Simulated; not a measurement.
# O8Te4, a composed functional: a self-consistent calculation at fixed positions

Program: an electronic-structure code (development build), plane waves with its own PAW datasets. The cell is a known structure type with other elements put in, at an estimated volume. It was generated, and needn't be a real material.

## Input

Lengths are in Å, energies in eV and positions fractional. Keys for the starting density, mixing and convergence are left out.

```yaml
crystal:
  lattice:
    - [5.337143, 0.0, 0.0]
    - [0.0, 4.703909, 0.0]
    - [0.0, 0.0, 7.924272]
  atoms:
    - { symbol: O, position: [0.247, 0.152, 0.841] }
    - { symbol: O, position: [0.753, 0.848, 0.341] }
    - { symbol: O, position: [0.753, 0.152, 0.841] }
    - { symbol: O, position: [0.247, 0.848, 0.341] }
    - { symbol: O, position: [0.5, 0.62, 0.961] }
    - { symbol: O, position: [0.5, 0.38, 0.461] }
    - { symbol: O, position: [0.0, 0.746, 0.672] }
    - { symbol: O, position: [0.0, 0.254, 0.172] }
    - { symbol: Te, position: [0.5, 0.2516, 0.0] }
    - { symbol: Te, position: [0.5, 0.7484, 0.5] }
    - { symbol: Te, position: [0.0, 0.1219, 0.3748] }
    - { symbol: Te, position: [0.0, 0.8781, 0.8748] }
kpoints:
  mp_grid: { grid: [4, 4, 3], shift: [0.5, 0.0, 0.0] }
magnetization:
  spin_polarized: false
scf:
  occupations: { method: cold, width: 0.0842 }
  lower_state_search: "off"
hamiltonian:
  pseudopotentials: { kind: paw }
  xc:
    exchange: { pbe: { weight: 1.0, kappa: 0.793, mu: 0.2239 } }
    correlation: pbe
basis:
  ecutwfc: 420
```

## Result

- Free energy: -32465.9616 eV per cell, -2705.4968 eV per atom (its zero depends on the PAW datasets)
- Energy extrapolated to zero smearing: -32465.9616 eV per cell
- Valence electrons: 112
- k-points at the start of the run: 12
- Spin: not polarised

Electrons near each atom are the smooth valence density's integral over a sphere (radii in Å: O 0.95, Te 1.40). The spheres may overlap, only waves up to 11 Å⁻¹ are summed, and the values aren't ionic charges.

| Atom | Electrons |
|---|---|
| O 1 | 5.85 |
| O 2 | 5.85 |
| O 3 | 5.85 |
| O 4 | 5.85 |
| O 5 | 5.76 |
| O 6 | 5.76 |
| O 7 | 5.81 |
| O 8 | 5.81 |
| Te 9 | 14.90 |
| Te 10 | 14.90 |
| Te 11 | 15.20 |
| Te 12 | 15.20 |

Long-wave Fourier components of the smooth valence density, as the integral over the cell of the density times exp(-iG·r), in electrons:

| h k l | d, Å | Re | Im |
|---|---|---|---|
| 1 0 0 | 5.337 | 0.46 | 0.00 |
| 0 1 0 | 4.704 | 21.5 | 0.00 |
| 0 1 1 | 4.045 | -7.86 | -18.4 |
| 0 1 -1 | 4.045 | 7.86 | -18.4 |
| 0 0 2 | 3.962 | 17.2 | 36.8 |
| 1 1 0 | 3.529 | 22.1 | 0.00 |
| 1 -1 0 | 3.529 | 22.1 | 0.00 |
| 1 1 1 | 3.224 | -16.0 | 18.3 |
| 1 1 -1 | 3.224 | 16.0 | 18.3 |
| 1 -1 1 | 3.224 | 16.0 | -18.3 |
| 1 -1 -1 | 3.224 | -16.0 | -18.3 |
| 1 0 2 | 3.181 | -32.7 | 7.65 |
| 1 0 -2 | 3.181 | -32.7 | -7.65 |
| 0 1 2 | 3.030 | -10.0 | 19.8 |

This state isn't known to be the ground state.
